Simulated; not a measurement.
# La4Sn2Mg10, PBEsol: a self-consistent calculation at fixed positions

Program: an electronic-structure code (development build), plane waves with its own PAW datasets. The cell is a known structure type with other elements put in, then strained and with its atoms displaced. It was generated, and needn't be a real material.

## Input

Lengths are in Å, energies in eV and positions fractional. Keys for the starting density, mixing and convergence are left out.

```yaml
crystal:
  lattice:
    - [4.846068, -0.084109, -0.080565]
    - [2.577851, -8.478901, -0.14191]
    - [0.161708, -0.11082, -9.140237]
  atoms:
    - { symbol: La, position: [0.795742, 0.406045, 0.763392] }
    - { symbol: La, position: [0.20636, 0.580543, 0.249263] }
    - { symbol: La, position: [0.988242, 0.998498, 0.997453] }
    - { symbol: La, position: [0.043571, 0.001274, 0.497723] }
    - { symbol: Sn, position: [0.445607, 0.111533, 0.751526] }
    - { symbol: Sn, position: [0.523743, 0.899491, 0.258645] }
    - { symbol: Mg, position: [0.182252, 0.638264, 0.892429] }
    - { symbol: Mg, position: [0.789344, 0.378897, 0.398635] }
    - { symbol: Mg, position: [0.813358, 0.376897, 0.108674] }
    - { symbol: Mg, position: [0.20962, 0.627721, 0.612189] }
    - { symbol: Mg, position: [0.347058, 0.314318, 0.997916] }
    - { symbol: Mg, position: [0.659486, 0.694444, 0.489126] }
    - { symbol: Mg, position: [0.633002, 0.702384, 0.016042] }
    - { symbol: Mg, position: [0.36027, 0.306843, 0.514399] }
    - { symbol: Mg, position: [0.573112, 0.813881, 0.733888] }
    - { symbol: Mg, position: [0.366531, 0.195131, 0.241757] }
kpoints:
  mp_grid: { grid: [4, 2, 2], shift: [0.0, 0.5, 0.0] }
magnetization:
  spin_polarized: false
scf:
  occupations: { method: fermi_dirac }
  lower_state_search: "off"
hamiltonian:
  pseudopotentials: { kind: paw }
  xc: pbesol
basis:
  ecutwfc: 420
```

## Result

- Free energy: -55665.4881 eV per cell, -3479.0930 eV per atom (its zero depends on the PAW datasets)
- Energy extrapolated to zero smearing: -55665.3079 eV per cell
- Valence electrons: 172
- k-points at the start of the run: 8
- Spin: not polarised

Electrons near each atom are the smooth valence density's integral over a sphere (radii in Å: La 1.40, Sn 1.40, Mg 1.40). The spheres may overlap, only waves up to 11 Å⁻¹ are summed, and the values aren't ionic charges.

| Atom | Electrons |
|---|---|
| La 1 | 8.27 |
| La 2 | 8.30 |
| La 3 | 8.19 |
| La 4 | 8.21 |
| Sn 5 | 12.45 |
| Sn 6 | 12.48 |
| Mg 7 | 9.17 |
| Mg 8 | 9.18 |
| Mg 9 | 9.21 |
| Mg 10 | 9.17 |
| Mg 11 | 9.22 |
| Mg 12 | 9.21 |
| Mg 13 | 9.14 |
| Mg 14 | 9.18 |
| Mg 15 | 9.22 |
| Mg 16 | 9.25 |

Long-wave Fourier components of the smooth valence density, as its integral over the cell times exp(-iG·r), in electrons:

| h k l | d, Å | Re | Im |
|---|---|---|---|
| 0 0 1 | 9.134 | -0.27 | -0.21 |
| 0 1 0 | 8.431 | -9.27 | -0.31 |
| 0 1 1 | 6.269 | -7.58 | -0.42 |
| 0 1 -1 | 6.125 | 6.08 | -1.97 |
| 1 1 0 | 4.697 | -19.7 | -4.64 |
| 1 0 0 | 4.611 | -26.4 | -5.91 |
| 0 0 2 | 4.567 | 2.21 | -1.79 |
| 1 1 1 | 4.246 | -7.85 | 4.80 |
| 0 2 0 | 4.216 | -14.5 | 2.39 |
| 1 0 1 | 4.159 | 6.91 | -0.42 |
| 1 1 -1 | 4.112 | 8.24 | 0.13 |
| 1 0 -1 | 4.074 | -1.72 | 0.93 |
| 0 1 2 | 4.056 | -15.7 | 1.73 |
| 0 1 -2 | 3.977 | -15.1 | 0.22 |

This state isn't known to be the ground state.
